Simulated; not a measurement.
# C2Cl2, HSE06: a self-consistent calculation at fixed positions

Program: an electronic-structure code (development build), plane waves with its own PAW datasets. The cell is a known structure type with other elements put in, at an estimated volume. It was generated, and needn't be a real material.

## Input

Lengths are in Å, energies in eV and positions fractional. Keys for the starting density, mixing and convergence are left out.

```yaml
crystal:
  lattice:
    - [3.101236, 0.0, 0.0]
    - [-1.550618, 2.685755, 0.0]
    - [-1.550618, 0.895252, 8.283596]
  atoms:
    - { symbol: C, position: [0.2092, 0.7908, 0.6276] }
    - { symbol: C, position: [0.7908, 0.2092, 0.3724] }
    - { symbol: Cl, position: [0.3917, 0.6083, 0.1751] }
    - { symbol: Cl, position: [0.6083, 0.3917, 0.8249] }
kpoints:
  mp_grid: { grid: [4, 4, 1], shift: [0, 0, 0] }
magnetization:
  spin_polarized: false
scf:
  occupations: { method: fermi_dirac }
hamiltonian:
  pseudopotentials: { kind: paw }
  xc: hse06
basis:
  ecutwfc: 420
```

## Result

The hybrid ran on the mesh above. Its free energy and density were then corrected to a 7×7×2 mesh, by adding the change that a PBE run showed between the two meshes.

- Free energy: -2648.9731 eV per cell, -662.2433 eV per atom (its zero depends on the PAW datasets)
- Valence electrons: 22
- k-points at the start of the run: 7
- Spin: not polarised

Electrons near each atom are the smooth valence density's integral over a sphere (radii in Å: C 1.06, Cl 1.28). The spheres may overlap, only waves up to 11 Å⁻¹ are summed, and the values aren't ionic charges.

| Atom | Electrons |
|---|---|
| C 1 | 2.86 |
| C 2 | 2.86 |
| Cl 3 | 6.04 |
| Cl 4 | 6.04 |

Long-wave Fourier components of the smooth valence density, as its integral over the cell times exp(-iG·r), in electrons:

| h k l | d, Å | Re | Im |
|---|---|---|---|
| 0 0 1 | 8.284 | 0.72 | 0.00 |
| 0 0 2 | 4.142 | -5.81 | 0.00 |
| 0 0 3 | 2.761 | -3.41 | 0.00 |
| 1 0 0 | 2.670 | -3.52 | 0.00 |
| 0 1 0 | 2.670 | -3.52 | 0.00 |
| 1 -1 -1 | 2.670 | -3.51 | 0.00 |
| 1 0 -1 | 2.625 | -1.78 | 0.00 |
| 0 1 1 | 2.625 | -1.78 | 0.00 |
| 1 -1 0 | 2.625 | -1.78 | 0.00 |
| 1 0 1 | 2.465 | -2.85 | 0.00 |
| 0 1 -1 | 2.465 | -2.85 | 0.00 |
| 1 -1 -2 | 2.465 | -2.84 | 0.00 |
| 1 0 -2 | 2.363 | 6.96 | 0.00 |
| 1 -1 1 | 2.363 | 6.92 | 0.00 |

This state isn't known to be the ground state.
